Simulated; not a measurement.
# Ga12Y2, a composed functional: a self-consistent calculation at fixed positions

Program: an electronic-structure code (development build), plane waves with its own PAW datasets. The cell is a known structure type with other elements put in, at an estimated volume, with no exact symmetry. It was generated, and needn't be a real material.

## Input

Lengths are in Å, energies in eV and positions fractional. Keys for the starting density, mixing and convergence are left out.

```yaml
crystal:
  lattice:
    - [5.64780548, -0.09237449, -0.02899475]
    - [-0.09237449, 5.99278791, -0.01111154]
    - [-0.03680593, -0.01410459, 7.43995111]
  atoms:
    - { symbol: Ga, position: [0.989258, 0.972384, 0.168885] }
    - { symbol: Ga, position: [0.989145, 0.007374, 0.836817] }
    - { symbol: Ga, position: [0.497882, 0.500108, 0.842753] }
    - { symbol: Ga, position: [0.502113, 0.49277, 0.163146] }
    - { symbol: Ga, position: [0.688093, 0.190685, 0.34433] }
    - { symbol: Ga, position: [0.809002, 0.659101, 0.348236] }
    - { symbol: Ga, position: [0.299059, 0.809154, 0.350608] }
    - { symbol: Ga, position: [0.168315, 0.308435, 0.360017] }
    - { symbol: Ga, position: [0.690833, 0.805698, 0.637572] }
    - { symbol: Ga, position: [0.8258, 0.340782, 0.638385] }
    - { symbol: Ga, position: [0.308671, 0.178792, 0.653069] }
    - { symbol: Ga, position: [0.183746, 0.67342, 0.645802] }
    - { symbol: "Y", position: [0.002431, 0.503425, 0.999822] }
    - { symbol: "Y", position: [0.50658, 0.993219, 0.983295] }
kpoints:
  mp_grid: { grid: [3, 3, 3], shift: [0.5, 0.0, 0.5] }
magnetization:
  spin_polarized: false
scf:
  occupations: { method: fermi_dirac, width: 0.0146 }
  lower_state_search: "off"
hamiltonian:
  pseudopotentials: { kind: paw }
  xc: { exchange: b88, correlation: pbe }
basis:
  ecutwfc: 420
```

## Result

- Free energy: -53240.5158 eV per cell, -3802.8940 eV per atom (its zero depends on the PAW datasets)
- Energy extrapolated to zero smearing: -53240.5143 eV per cell
- Valence electrons: 178
- k-points at the start of the run: 14
- Spin: not polarised

Electrons near each atom are the smooth valence density's integral over a sphere (radii in Å: Ga 1.40, Y 1.40). The spheres may overlap, only waves up to 11 Å⁻¹ are summed, and the values aren't ionic charges.

| Atom | Electrons |
|---|---|
| Ga 1 | 12.37 |
| Ga 2 | 12.33 |
| Ga 3 | 12.37 |
| Ga 4 | 12.39 |
| Ga 5 | 12.17 |
| Ga 6 | 12.22 |
| Ga 7 | 12.13 |
| Ga 8 | 12.12 |
| Ga 9 | 12.11 |
| Ga 10 | 12.11 |
| Ga 11 | 12.16 |
| Ga 12 | 12.13 |
| Y 13 | 8.95 |
| Y 14 | 8.94 |

Long-wave Fourier components of the smooth valence density, as its integral over the cell times exp(-iG·r), in electrons:

| h k l | d, Å | Re | Im |
|---|---|---|---|
| 0 0 1 | 7.440 | -14.5 | -0.45 |
| 0 1 0 | 5.990 | -4.83 | 1.42 |
| 1 0 0 | 5.646 | 3.50 | 1.86 |
| 0 1 -1 | 4.675 | 1.63 | 0.26 |
| 0 1 1 | 4.657 | 2.94 | 1.27 |
| 1 0 -1 | 4.519 | -5.46 | 1.60 |
| 1 0 1 | 4.475 | -0.87 | -0.26 |
| 1 -1 0 | 4.175 | 13.8 | -2.09 |
| 1 1 0 | 4.045 | 13.5 | -1.41 |
| 0 0 2 | 3.720 | -27.2 | 1.36 |
| 1 -1 -1 | 3.648 | 18.5 | -0.71 |
| 1 -1 1 | 3.634 | 13.0 | 2.04 |
| 1 1 -1 | 3.569 | 15.2 | 9.51 |
| 1 1 1 | 3.539 | 17.6 | 0.61 |

This state isn't known to be the ground state.
